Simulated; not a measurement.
# S4Br4Sb4, r2SCAN: a self-consistent calculation at fixed positions

Program: an electronic-structure code (development build), plane waves with its own PAW datasets. The cell is disordered. It was generated, and needn't be a real material.

## Input

Lengths are in Å, energies in eV and positions fractional. Keys for the starting density, mixing and convergence are left out.

```yaml
crystal:
  lattice:
    - [7.42672, 1.815656, -0.448751]
    - [0.139869, 6.578398, 0.603258]
    - [0.392126, -0.009123, 6.694204]
  atoms:
    - { symbol: S, position: [0.020039, 0.590928, 0.801083] }
    - { symbol: S, position: [0.765708, 0.376217, 0.865351] }
    - { symbol: S, position: [0.108054, 0.180007, 0.609976] }
    - { symbol: S, position: [0.103331, 0.333977, 0.206895] }
    - { symbol: Br, position: [0.735722, 0.200853, 0.496159] }
    - { symbol: Br, position: [0.241593, 0.960982, 0.010897] }
    - { symbol: Br, position: [0.532064, 0.94178, 0.298254] }
    - { symbol: Br, position: [0.413496, 0.281551, 0.795011] }
    - { symbol: Sb, position: [0.131455, 0.728722, 0.402269] }
    - { symbol: Sb, position: [0.473009, 0.730939, 0.698101] }
    - { symbol: Sb, position: [0.848546, 0.940592, 0.036512] }
    - { symbol: Sb, position: [0.485537, 0.508805, 0.168795] }
kpoints:
  mp_grid: { grid: [3, 3, 3], shift: [0.5, 0.0, 0.0] }
magnetization:
  spin_polarized: false
scf:
  occupations: { method: methfessel_paxton, width: 0.1653 }
  lower_state_search: "off"
hamiltonian:
  pseudopotentials: { kind: paw }
  xc: r2scan
basis:
  ecutwfc: 500
```

## Result

- Free energy: -40784.8071 eV per cell, -3398.7339 eV per atom (its zero depends on the PAW datasets)
- Energy extrapolated to zero smearing: -40784.8053 eV per cell
- Valence electrons: 112
- k-points at the start of the run: 14
- Spin: not polarised

Electrons near each atom are the smooth valence density's integral over a sphere (radii in Å: S 1.32, Br 1.40, Sb 1.40). The spheres may overlap, only waves up to 11 Å⁻¹ are summed, and the values aren't ionic charges.

| Atom | Electrons |
|---|---|
| S 1 | 4.98 |
| S 2 | 4.99 |
| S 3 | 4.89 |
| S 4 | 4.91 |
| Br 5 | 5.99 |
| Br 6 | 6.03 |
| Br 7 | 6.04 |
| Br 8 | 5.98 |
| Sb 9 | 12.77 |
| Sb 10 | 12.75 |
| Sb 11 | 12.72 |
| Sb 12 | 12.72 |

Long-wave Fourier components of the smooth valence density, as the integral over the cell of the density times exp(-iG·r), in electrons:

| h k l | d, Å | Re | Im |
|---|---|---|---|
| 1 0 0 | 7.410 | -6.97 | -6.24 |
| 0 0 1 | 6.676 | 6.38 | -3.10 |
| 0 1 0 | 6.367 | -0.78 | 13.7 |
| 1 1 0 | 5.575 | 20.1 | 4.34 |
| 1 0 -1 | 5.025 | 1.25 | 12.9 |
| 1 0 1 | 4.897 | -3.15 | 6.46 |
| 0 1 1 | 4.842 | 5.36 | -4.83 |
| 1 1 1 | 4.419 | 13.3 | -3.11 |
| 0 1 -1 | 4.404 | 0.72 | -3.21 |
| 1 -1 0 | 4.320 | 1.86 | 9.45 |
| 1 1 -1 | 4.152 | -13.6 | 10.5 |
| 1 -1 -1 | 3.766 | 20.6 | 3.29 |
| 2 0 0 | 3.705 | 14.7 | -1.19 |
| 2 1 0 | 3.625 | -14.8 | 18.6 |

This state isn't known to be the ground state.
